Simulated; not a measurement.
# S8Zn2Sc4, a composed functional: a self-consistent calculation at fixed positions

Program: an electronic-structure code (development build), plane waves with its own PAW datasets. The cell is a known structure type with other elements put in, at an estimated volume. It was generated, and needn't be a real material.

## Input

Lengths are in Å, energies in eV and positions fractional. Keys for the starting density, mixing and convergence are left out.

```yaml
crystal:
  lattice:
    - [0.0, 5.257607, 5.257607]
    - [5.257607, 0.0, 5.257607]
    - [5.257607, 5.257607, 0.0]
  atoms:
    - { symbol: S, position: [0.383, 0.383, 0.383] }
    - { symbol: S, position: [0.399, 0.867, 0.867] }
    - { symbol: S, position: [0.383, 0.383, 0.851] }
    - { symbol: S, position: [0.867, 0.399, 0.867] }
    - { symbol: S, position: [0.851, 0.383, 0.383] }
    - { symbol: S, position: [0.867, 0.867, 0.867] }
    - { symbol: S, position: [0.383, 0.851, 0.383] }
    - { symbol: S, position: [0.867, 0.867, 0.399] }
    - { symbol: Zn, position: [0.0, 0.0, 0.0] }
    - { symbol: Zn, position: [0.25, 0.25, 0.25] }
    - { symbol: Sc, position: [0.625, 0.625, 0.625] }
    - { symbol: Sc, position: [0.125, 0.625, 0.625] }
    - { symbol: Sc, position: [0.625, 0.625, 0.125] }
    - { symbol: Sc, position: [0.625, 0.125, 0.625] }
kpoints:
  mp_grid: { grid: [3, 3, 3], shift: [0.0, 0.0, 0.0] }
magnetization:
  spin_polarized: false
scf:
  occupations: { method: fermi_dirac, width: 0.0351 }
  lower_state_search: "off"
hamiltonian:
  pseudopotentials: { kind: paw }
  xc:
    exchange: { pbe: { weight: 1.0, kappa: 1.282, mu: 0.1303 } }
    correlation: pbesol
basis:
  ecutwfc: 420
```

## Result

- Free energy: -22152.2958 eV per cell, -1582.3068 eV per atom (its zero depends on the PAW datasets)
- Energy extrapolated to zero smearing: -22152.2958 eV per cell
- Valence electrons: 116
- k-points at the start of the run: 4
- Spin: not polarised

Electrons near each atom are the smooth valence density's integral over a sphere (radii in Å: S 1.32, Zn 1.40, Sc 1.40). The spheres may overlap, only waves up to 11 Å⁻¹ are summed, and the values aren't ionic charges.

| Atom | Electrons |
|---|---|
| S 1 | 5.42 |
| S 2 | 5.42 |
| S 3 | 5.42 |
| S 4 | 5.42 |
| S 5 | 5.42 |
| S 6 | 5.42 |
| S 7 | 5.42 |
| S 8 | 5.42 |
| Zn 9 | 11.13 |
| Zn 10 | 11.13 |
| Sc 11 | 9.66 |
| Sc 12 | 9.66 |
| Sc 13 | 9.66 |
| Sc 14 | 9.66 |

Long-wave Fourier components of the smooth valence density, as its integral over the cell times exp(-iG·r), in electrons:

| h k l | d, Å | Re | Im |
|---|---|---|---|
| 0 0 1 | 6.071 | -4.45 | 4.45 |
| 0 1 0 | 6.071 | -4.45 | 4.45 |
| 1 0 0 | 6.071 | -4.45 | 4.45 |
| 1 1 1 | 6.071 | -4.45 | -4.45 |
| 0 1 -1 | 3.718 | 18.7 | 0.00 |
| 1 0 -1 | 3.718 | 18.7 | 0.00 |
| 1 1 2 | 3.718 | 18.7 | 0.00 |
| 1 2 1 | 3.718 | 18.7 | 0.00 |
| 1 -1 0 | 3.718 | 18.7 | 0.00 |
| 2 1 1 | 3.718 | 18.7 | 0.00 |
| 0 1 2 | 3.171 | 17.5 | 17.5 |
| 0 2 1 | 3.171 | 17.5 | 17.5 |
| 1 0 2 | 3.171 | 17.5 | 17.5 |
| 1 1 -1 | 3.171 | 17.5 | -17.5 |

This state isn't known to be the ground state.
